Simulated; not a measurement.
# O7Be4Zn, a composed functional: a self-consistent calculation at fixed positions

Program: an electronic-structure code (development build), plane waves with its own PAW datasets. The cell is a known structure type with other elements put in, at an estimated volume. It was generated, and needn't be a real material.

## Input

Lengths are in Å, energies in eV and positions fractional. Keys for the starting density, mixing and convergence are left out.

```yaml
crystal:
  lattice:
    - [0.0, 3.54542, 3.54542]
    - [3.54542, 0.0, 3.54542]
    - [3.54542, 3.54542, 0.0]
  atoms:
    - { symbol: O, position: [0.75, 0.75, 0.75] }
    - { symbol: O, position: [0.7468, 0.2532, 0.2532] }
    - { symbol: O, position: [0.7468, 0.2532, 0.7468] }
    - { symbol: O, position: [0.2532, 0.7468, 0.7468] }
    - { symbol: O, position: [0.2532, 0.7468, 0.2532] }
    - { symbol: O, position: [0.7468, 0.7468, 0.2532] }
    - { symbol: O, position: [0.2532, 0.2532, 0.7468] }
    - { symbol: Be, position: [0.627, 0.627, 0.627] }
    - { symbol: Be, position: [0.119, 0.627, 0.627] }
    - { symbol: Be, position: [0.627, 0.627, 0.119] }
    - { symbol: Be, position: [0.627, 0.119, 0.627] }
    - { symbol: Zn, position: [0.0, 0.0, 0.0] }
kpoints:
  mp_grid: { grid: [5, 5, 5], shift: [0.0, 0.0, 0.0] }
magnetization:
  spin_polarized: false
scf:
  occupations: { method: fermi_dirac }
  lower_state_search: "off"
hamiltonian:
  pseudopotentials: { kind: paw }
  xc: { exchange: { pbe: 0.64, slater: 0.36 }, correlation: pbe }
total_charge: -2
basis:
  ecutwfc: 420
```

## Result

- Free energy: -7548.5338 eV per cell, -629.0445 eV per atom (its zero depends on the PAW datasets)
- Energy extrapolated to zero smearing: -7548.4457 eV per cell
- Valence electrons: 64
- k-points at the start of the run: 10
- Spin: not polarised

Electrons near each atom are the smooth valence density's integral over a sphere (radii in Å: O 0.95, Be 1.31, Zn 1.40). The spheres may overlap, only waves up to 11 Å⁻¹ are summed, and the values aren't ionic charges.

| Atom | Electrons |
|---|---|
| O 1 | 6.18 |
| O 2 | 5.96 |
| O 3 | 5.96 |
| O 4 | 5.96 |
| O 5 | 5.96 |
| O 6 | 5.96 |
| O 7 | 5.96 |
| Be 8 | 6.49 |
| Be 9 | 6.49 |
| Be 10 | 6.49 |
| Be 11 | 6.49 |
| Zn 12 | 14.44 |

Long-wave Fourier components of the smooth valence density, as its integral over the cell times exp(-iG·r), in electrons:

| h k l | d, Å | Re | Im |
|---|---|---|---|
| 0 1 0 | 4.094 | 7.54 | 6.61 |
| 1 0 0 | 4.094 | 7.54 | 6.61 |
| 0 0 1 | 4.094 | 7.54 | 6.61 |
| 1 1 1 | 4.094 | 7.54 | -6.61 |
| 0 1 1 | 3.545 | 13.9 | 0.00 |
| 1 0 1 | 3.545 | 13.9 | 0.00 |
| 1 1 0 | 3.545 | 13.9 | 0.00 |
| 1 -1 0 | 2.507 | 3.46 | 0.00 |
| 0 1 -1 | 2.507 | 3.46 | 0.00 |
| 1 0 -1 | 2.507 | 3.46 | 0.00 |
| 1 1 2 | 2.507 | 3.46 | 0.00 |
| 1 2 1 | 2.507 | 3.46 | 0.00 |
| 2 1 1 | 2.507 | 3.46 | 0.00 |
| 0 2 1 | 2.138 | 7.18 | -3.18 |

This state isn't known to be the ground state.
